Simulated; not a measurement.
# Na5SCoO2, PBE: a self-consistent calculation at fixed positions

Program: an electronic-structure code (development build), plane waves with its own PAW datasets. The cell is strained, with displaced atoms. It was generated, and needn't be a real material.

## Input

Lengths are in Å, energies in eV and positions fractional. Keys for the starting density, mixing and convergence are left out.

```yaml
crystal:
  lattice:
    - [4.567657, -0.011423, -0.004616]
    - [-0.011423, 4.573065, -0.003458]
    - [-0.008087, -0.006059, 8.035893]
  atoms:
    - { symbol: Na, position: [0.007495, 0.07098, 0.486838] }
    - { symbol: S, position: [0.520675, 0.433705, 0.490841] }
    - { symbol: Na, position: [0.02312, 0.541992, 0.287156] }
    - { symbol: Na, position: [0.491787, 0.032399, 0.257225] }
    - { symbol: Na, position: [0.050617, 0.542138, 0.75578] }
    - { symbol: Na, position: [0.537434, 0.943097, 0.751223] }
    - { symbol: Co, position: [0.045067, 0.997524, 0.993516] }
    - { symbol: O, position: [0.027952, 0.963872, 0.216967] }
    - { symbol: O, position: [0.950616, 0.003494, 0.786266] }
kpoints:
  mp_grid: { grid: [4, 4, 3], shift: [0.0, 0.0, 0.5] }
magnetization:
  spin_polarized: true
scf:
  occupations: { method: fermi_dirac }
hamiltonian:
  pseudopotentials: { kind: paw }
  xc: pbe
basis:
  ecutwfc: 420
```

## Result

- Free energy: -14598.7414 eV per cell, -1622.0824 eV per atom (its zero depends on the PAW datasets)
- Energy extrapolated to zero smearing: -14598.7338 eV per cell
- Valence electrons: 80
- k-points at the start of the run: 26
- Spin: collinear
- Total spin moment of the cell: about 2.0 μB

Electrons near each atom are the smooth valence density's integral over a sphere (radii in Å: Na 1.40, S 1.32, Co 1.39, O 0.95). The spheres may overlap, only waves up to 11 Å⁻¹ are summed, and the values aren't ionic charges. The spin moments are the program's own, from other spheres that don't overlap.

| Atom | Electrons | Spin moment, μB |
|---|---|---|
| Na 1 | 8.42 | 0.00 |
| S 2 | 5.30 | 0.00 |
| Na 3 | 8.55 | 0.00 |
| Na 4 | 8.45 | 0.00 |
| Na 5 | 8.39 | 0.00 |
| Na 6 | 8.62 | 0.00 |
| Co 7 | 17.31 | 1.58 |
| O 8 | 5.69 | 0.12 |
| O 9 | 5.73 | 0.14 |

Long-wave Fourier components of the smooth valence density, as its integral over the cell times exp(-iG·r), in electrons:

| h k l | d, Å | Re | Im |
|---|---|---|---|
| 0 0 1 | 8.036 | 2.87 | -0.18 |
| 0 1 0 | 4.573 | 28.3 | 1.31 |
| 1 0 0 | 4.568 | 27.7 | -5.32 |
| 0 0 2 | 4.018 | -12.8 | 7.69 |
| 0 1 -1 | 3.977 | 17.6 | 5.10 |
| 1 0 -1 | 3.974 | 14.3 | -3.85 |
| 0 1 1 | 3.972 | 11.3 | 4.82 |
| 1 0 1 | 3.967 | 8.05 | -3.73 |
| 1 -1 0 | 3.240 | 4.17 | -1.42 |
| 1 1 0 | 3.224 | 5.10 | 2.52 |
| 0 1 -2 | 3.021 | 6.93 | -8.19 |
| 1 0 -2 | 3.020 | 8.71 | -6.91 |
| 0 1 2 | 3.016 | 7.37 | -9.62 |
| 1 0 2 | 3.014 | 8.73 | 2.31 |

This state isn't known to be the ground state.
